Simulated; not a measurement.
# Nb2P2S2, PBE: a self-consistent calculation at fixed positions

Program: an electronic-structure code (development build), plane waves with its own PAW datasets. The cell is a slab in vacuum. It was generated, and needn't be a real material.

## Input

Lengths are in Å, energies in eV and positions fractional. Keys for the starting density, mixing and convergence are left out.

```yaml
crystal:
  lattice:
    - [4.824095, 0.0, 0.0]
    - [-2.445145, -6.440463, 0.0]
    - [0.0, 0.0, 20.63842689]
  atoms:
    - { symbol: Nb, position: [0.630318, 0.353964, 0.55926039] }
    - { symbol: Nb, position: [0.354595, 0.746582, 0.44073961] }
    - { symbol: P, position: [0.301296, 0.11822, 0.50604574] }
    - { symbol: P, position: [0.803113, 0.084253, 0.4954288] }
    - { symbol: S, position: [0.221968, 0.545892, 0.55136908] }
    - { symbol: S, position: [0.790742, 0.609303, 0.46421122] }
kpoints:
  mp_grid: { grid: [4, 3, 1], shift: [0.0, 0.0, 0.0] }
magnetization:
  spin_polarized: false
scf:
  occupations: { method: fermi_dirac }
hamiltonian:
  pseudopotentials: { kind: paw }
  xc: pbe
basis:
  ecutwfc: 420
```

## Result

- Free energy: -12417.2018 eV per cell, -2069.5336 eV per atom (its zero depends on the PAW datasets)
- Energy extrapolated to zero smearing: -12417.0770 eV per cell
- Valence electrons: 48
- k-points at the start of the run: 7
- Spin: not polarised

Electrons near each atom are the smooth valence density's integral over a sphere (radii in Å: Nb 1.40, P 1.39, S 1.32). The spheres may overlap, only waves up to 11 Å⁻¹ are summed, and the values aren't ionic charges.

| Atom | Electrons |
|---|---|
| Nb 1 | 11.45 |
| Nb 2 | 11.02 |
| P 3 | 4.83 |
| P 4 | 4.36 |
| S 5 | 5.22 |
| S 6 | 5.29 |

Long-wave Fourier components of the smooth valence density, as its integral over the cell times exp(-iG·r), in electrons:

| h k l | d, Å | Re | Im |
|---|---|---|---|
| 0 0 1 | 20.638 | -45.0 | 0.61 |
| 0 0 2 | 10.319 | 36.7 | -1.05 |
| 0 0 3 | 6.880 | -25.3 | 1.21 |
| 0 1 0 | 6.441 | -9.17 | 2.13 |
| 0 1 1 | 6.148 | 15.4 | -4.67 |
| 0 1 -1 | 6.148 | 1.15 | 1.06 |
| 0 1 2 | 5.464 | -18.6 | 6.03 |
| 0 1 -2 | 5.464 | 7.04 | -4.19 |
| 0 0 4 | 5.160 | 13.1 | -1.06 |
| 0 1 3 | 4.702 | 18.5 | -6.04 |
| 0 1 -3 | 4.702 | -13.8 | 6.55 |
| 1 -1 0 | 4.525 | -8.23 | -3.20 |
| 1 0 0 | 4.510 | -10.2 | -0.61 |
| 1 -1 1 | 4.420 | 10.9 | 4.14 |

This state isn't known to be the ground state.
